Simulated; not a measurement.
# AuY, r2SCAN0: a self-consistent calculation at fixed positions

Program: an electronic-structure code (development build), plane waves with its own PAW datasets. The cell is strained, with displaced atoms. It was generated, and needn't be a real material.

## Input

Lengths are in Å, energies in eV and positions fractional. Keys for the starting density, mixing and convergence are left out.

```yaml
crystal:
  lattice:
    - [3.600199, -0.093422, 0.033878]
    - [-0.093422, 3.59065, 0.005741]
    - [0.033878, 0.005741, 3.722694]
  atoms:
    - { symbol: Au, position: [0.942391, 0.02926, 0.99336] }
    - { symbol: "Y", position: [0.520692, 0.467254, 0.516324] }
kpoints:
  mp_grid: { grid: [3, 3, 3], shift: [0, 0, 0] }
magnetization:
  spin_polarized: false
scf:
  occupations: { method: methfessel_paxton, width: 0.0631 }
hamiltonian:
  pseudopotentials: { kind: paw }
  xc: r2scan0
basis:
  ecutwfc: 500
```

## Result

The hybrid ran on the mesh above. Its free energy and density were then corrected to a 5×5×5 mesh, by adding the change that an r2SCAN run showed between the two meshes.

- Free energy: -17021.4647 eV per cell, -8510.7324 eV per atom (its zero depends on the PAW datasets)
- Valence electrons: 30
- k-points at the start of the run: 14
- Spin: not polarised

Electrons near each atom are the smooth valence density's integral over a sphere (radii in Å: Au 1.40, Y 1.40). The spheres may overlap, only waves up to 11 Å⁻¹ are summed, and the values aren't ionic charges.

| Atom | Electrons |
|---|---|
| Au 1 | 17.95 |
| Y 2 | 8.75 |

Long-wave Fourier components of the smooth valence density, as its integral over the cell times exp(-iG·r), in electrons:

| h k l | d, Å | Re | Im |
|---|---|---|---|
| 0 0 1 | 3.722 | 7.43 | 1.25 |
| 1 0 0 | 3.596 | 6.50 | 5.65 |
| 0 1 0 | 3.587 | 7.23 | -3.78 |
| 1 0 1 | 2.611 | 13.6 | 3.01 |
| 1 -1 0 | 2.608 | 12.8 | 3.87 |
| 0 1 1 | 2.588 | 14.2 | -0.99 |
| 0 1 -1 | 2.578 | 13.8 | -0.96 |
| 1 0 -1 | 2.562 | 13.7 | 3.02 |
| 1 1 0 | 2.476 | 13.5 | 2.01 |
| 1 -1 1 | 2.147 | 3.44 | 5.74 |
| 1 -1 -1 | 2.125 | 3.52 | 4.47 |
| 1 1 1 | 2.076 | 4.09 | 1.69 |
| 1 1 -1 | 2.047 | 4.16 | 0.45 |
| 0 0 2 | 1.861 | 8.50 | 0.04 |

This state isn't known to be the ground state.
